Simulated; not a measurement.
# Si6Hg, a composed functional: a self-consistent calculation at fixed positions

Program: an electronic-structure code (development build), plane waves with its own PAW datasets. The cell is a known structure type with other elements put in, then strained and with its atoms displaced. It was generated, and needn't be a real material.

## Input

Lengths are in Å, energies in eV and positions fractional. Keys for the starting density, mixing and convergence are left out.

```yaml
crystal:
  lattice:
    - [5.471243, 0.015824, 0.077792]
    - [0.015824, 5.525994, 0.006979]
    - [0.077792, 0.006979, 5.578469]
  atoms:
    - { symbol: Si, position: [0.208275, 0.494466, 0.484743] }
    - { symbol: Si, position: [0.463669, 0.18205, 0.47941] }
    - { symbol: Si, position: [0.792105, 0.504212, 0.493402] }
    - { symbol: Si, position: [0.479201, 0.797322, 0.537693] }
    - { symbol: Si, position: [0.477033, 0.537728, 0.224062] }
    - { symbol: Si, position: [0.48901, 0.531265, 0.80565] }
    - { symbol: Hg, position: [0.049933, 0.000189, 0.05385] }
kpoints:
  mp_grid: { grid: [2, 2, 2], shift: [0, 0, 0] }
magnetization:
  spin_polarized: false
scf:
  occupations: { method: fermi_dirac }
hamiltonian:
  pseudopotentials: { kind: paw }
  xc:
    exchange: pbe
    correlation: pbe
    exx: { coeff: 0.493, omega: 0.224 }
basis:
  ecutwfc: 420
```

## Result

The hybrid ran on the mesh above. Its free energy and density were then corrected to a 4×3×3 mesh, by adding the change that a PBE run showed between the two meshes.

- Free energy: -17631.8705 eV per cell, -2518.8386 eV per atom (its zero depends on the PAW datasets)
- Valence electrons: 44
- k-points at the start of the run: 8
- Spin: not polarised

Electrons near each atom are the smooth valence density's integral over a sphere (radii in Å: Si 1.40, Hg 1.40). The spheres may overlap, only waves up to 11 Å⁻¹ are summed, and the values aren't ionic charges.

| Atom | Electrons |
|---|---|
| Si 1 | 4.12 |
| Si 2 | 3.65 |
| Si 3 | 3.64 |
| Si 4 | 4.13 |
| Si 5 | 3.97 |
| Si 6 | 3.71 |
| Hg 7 | 18.49 |

Long-wave Fourier components of the smooth valence density, as its integral over the cell times exp(-iG·r), in electrons:

| h k l | d, Å | Re | Im |
|---|---|---|---|
| 0 0 1 | 5.577 | 6.70 | -5.96 |
| 0 1 0 | 5.526 | 8.40 | 1.27 |
| 1 0 0 | 5.470 | 6.93 | -6.88 |
| 1 0 1 | 3.961 | 13.6 | -8.71 |
| 0 1 1 | 3.930 | 15.3 | -4.45 |
| 0 1 -1 | 3.921 | 16.4 | 4.74 |
| 1 1 0 | 3.898 | 15.6 | -5.45 |
| 1 -1 0 | 3.876 | 15.8 | -3.41 |
| 1 0 -1 | 3.851 | 17.0 | 1.19 |
| 1 1 1 | 3.228 | 13.3 | -7.89 |
| 1 -1 1 | 3.211 | 12.0 | -7.89 |
| 1 1 -1 | 3.163 | 14.6 | 0.44 |
| 1 -1 -1 | 3.156 | 14.9 | 0.63 |
| 0 0 2 | 2.788 | 10.9 | -7.03 |

This state isn't known to be the ground state.
